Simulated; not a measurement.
# PuO2, PBE: a self-consistent calculation at fixed positions

Program: an electronic-structure code (development build), plane waves with its own PAW datasets. The cell is a known structure type with other elements put in, at an estimated volume. It was generated, and needn't be a real material.

## Input

Lengths are in Å, energies in eV and positions fractional. Keys for the starting density, mixing and convergence are left out.

```yaml
crystal:
  lattice:
    - [0.0, 2.7494615, 2.7494615]
    - [2.7494615, 0.0, 2.7494615]
    - [2.7494615, 2.7494615, 0.0]
  atoms:
    - { symbol: Pu, position: [0.0, 0.0, 0.0], spin: 4.0 }
    - { symbol: O, position: [0.25, 0.25, 0.25] }
    - { symbol: O, position: [0.75, 0.75, 0.75] }
kpoints:
  mp_grid: { grid: [6, 6, 6], shift: [0.0, 0.0, 0.0] }
magnetization:
  spin_polarized: true
scf:
  occupations: { method: gaussian, width: 0.0438 }
hamiltonian:
  pseudopotentials: { kind: paw }
  xc: pbe
basis:
  ecutwfc: 420
```

## Result

- Free energy: -16211.0678 eV per cell, -5403.6893 eV per atom (its zero depends on the PAW datasets)
- Energy extrapolated to zero smearing: -16211.0669 eV per cell
- Valence electrons: 28
- k-points at the start of the run: 16
- Spin: collinear
- Total spin moment of the cell: about 4.0 μB

Electrons near each atom are the smooth valence density's integral over a sphere (radii in Å: Pu 1.40, O 0.95). The spheres may overlap, only waves up to 11 Å⁻¹ are summed, and the values aren't ionic charges. The spin moments are the program's own, from other spheres that don't overlap.

| Atom | Electrons | Spin moment, μB |
|---|---|---|
| Pu 1 | 13.22 | 3.83 |
| O 2 | 5.66 | -0.15 |
| O 3 | 5.66 | -0.15 |

Long-wave Fourier components of the smooth valence density, as the integral over the cell of the density times exp(-iG·r), in electrons:

| h k l | d, Å | Re | Im |
|---|---|---|---|
| 0 0 1 | 3.175 | 7.96 | 0.00 |
| 0 1 0 | 3.175 | 7.96 | 0.00 |
| 1 0 0 | 3.175 | 7.96 | 0.00 |
| 1 1 1 | 3.175 | 7.96 | 0.00 |
| 0 1 1 | 2.749 | -1.96 | 0.00 |
| 1 0 1 | 2.749 | -1.96 | 0.00 |
| 1 1 0 | 2.749 | -1.96 | 0.00 |
| 1 2 1 | 1.944 | 9.00 | 0.00 |
| 2 1 1 | 1.944 | 9.00 | 0.00 |
| 0 1 -1 | 1.944 | 9.00 | 0.00 |
| 1 0 -1 | 1.944 | 9.00 | 0.00 |
| 1 1 2 | 1.944 | 9.00 | 0.00 |
| 1 -1 0 | 1.944 | 9.00 | 0.00 |
| 0 1 2 | 1.658 | 1.83 | 0.00 |

This state isn't known to be the ground state. An open f shell has many self-consistent states, and a run often ends in a higher one.
